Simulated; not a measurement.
# B2Co3Hf, PBEsol: a self-consistent calculation at fixed positions

Program: an electronic-structure code (development build), plane waves with its own PAW datasets. The cell matches entry 1511014 of the Crystallography Open Database, at 0.976 times its volume per atom.

## Input

Lengths are in Å, energies in eV and positions fractional. Keys for the starting density, mixing and convergence are left out.

```yaml
crystal:
  lattice:
    - [2.400331, 4.157493, 0.0]
    - [-2.400331, 4.157493, 0.0]
    - [0.0, 0.0, 3.011325]
  atoms:
    - { symbol: B, position: [0.3333, 0.3334, 0.0] }
    - { symbol: B, position: [0.6666, 0.6667, 0.0] }
    - { symbol: Co, position: [0.5, 0.5, 0.5] }
    - { symbol: Co, position: [0.5, 0.0, 0.5] }
    - { symbol: Co, position: [0.0, 0.5, 0.5] }
    - { symbol: Hf, position: [0.0, 0.0, 0.0] }
kpoints:
  mp_grid: { grid: [4, 4, 6], shift: [0.0, 0.0, 0.5] }
magnetization:
  spin_polarized: false
scf:
  occupations: { method: fermi_dirac }
  lower_state_search: "off"
hamiltonian:
  pseudopotentials: { kind: paw }
  xc: pbesol
basis:
  ecutwfc: 420
```

## Result

- Free energy: -31186.2618 eV per cell, -5197.7103 eV per atom (its zero depends on the PAW datasets)
- Energy extrapolated to zero smearing: -31186.2110 eV per cell
- Valence electrons: 83
- k-points at the start of the run: 21
- Spin: not polarised

Electrons near each atom are the smooth valence density's integral over a sphere (radii in Å: B 1.15, Co 1.39, Hf 1.40). The spheres may overlap, only waves up to 11 Å⁻¹ are summed, and the values aren't ionic charges.

| Atom | Electrons |
|---|---|
| B 1 | 3.20 |
| B 2 | 3.20 |
| Co 3 | 17.67 |
| Co 4 | 17.67 |
| Co 5 | 17.67 |
| Hf 6 | 24.04 |

Long-wave Fourier components of the smooth valence density, as its integral over the cell times exp(-iG·r), in electrons:

| h k l | d, Å | Re | Im |
|---|---|---|---|
| 0 1 0 | 4.157 | 4.25 | 0.00 |
| 1 0 0 | 4.157 | 4.25 | 0.00 |
| 1 1 0 | 4.157 | 4.26 | 0.00 |
| 0 0 1 | 3.011 | -17.8 | 0.00 |
| 0 1 1 | 2.439 | 25.0 | 0.00 |
| 0 1 -1 | 2.439 | 25.0 | 0.00 |
| 1 0 1 | 2.439 | 25.0 | 0.00 |
| 1 0 -1 | 2.439 | 25.0 | 0.00 |
| 1 1 1 | 2.439 | 25.0 | 0.00 |
| 1 1 -1 | 2.439 | 25.0 | 0.00 |
| 1 -1 0 | 2.400 | 5.27 | 0.00 |
| 1 2 0 | 2.400 | 5.27 | 0.00 |
| 2 1 0 | 2.400 | 5.27 | 0.00 |
| 0 2 0 | 2.079 | 41.6 | 0.00 |

This state isn't known to be the ground state.
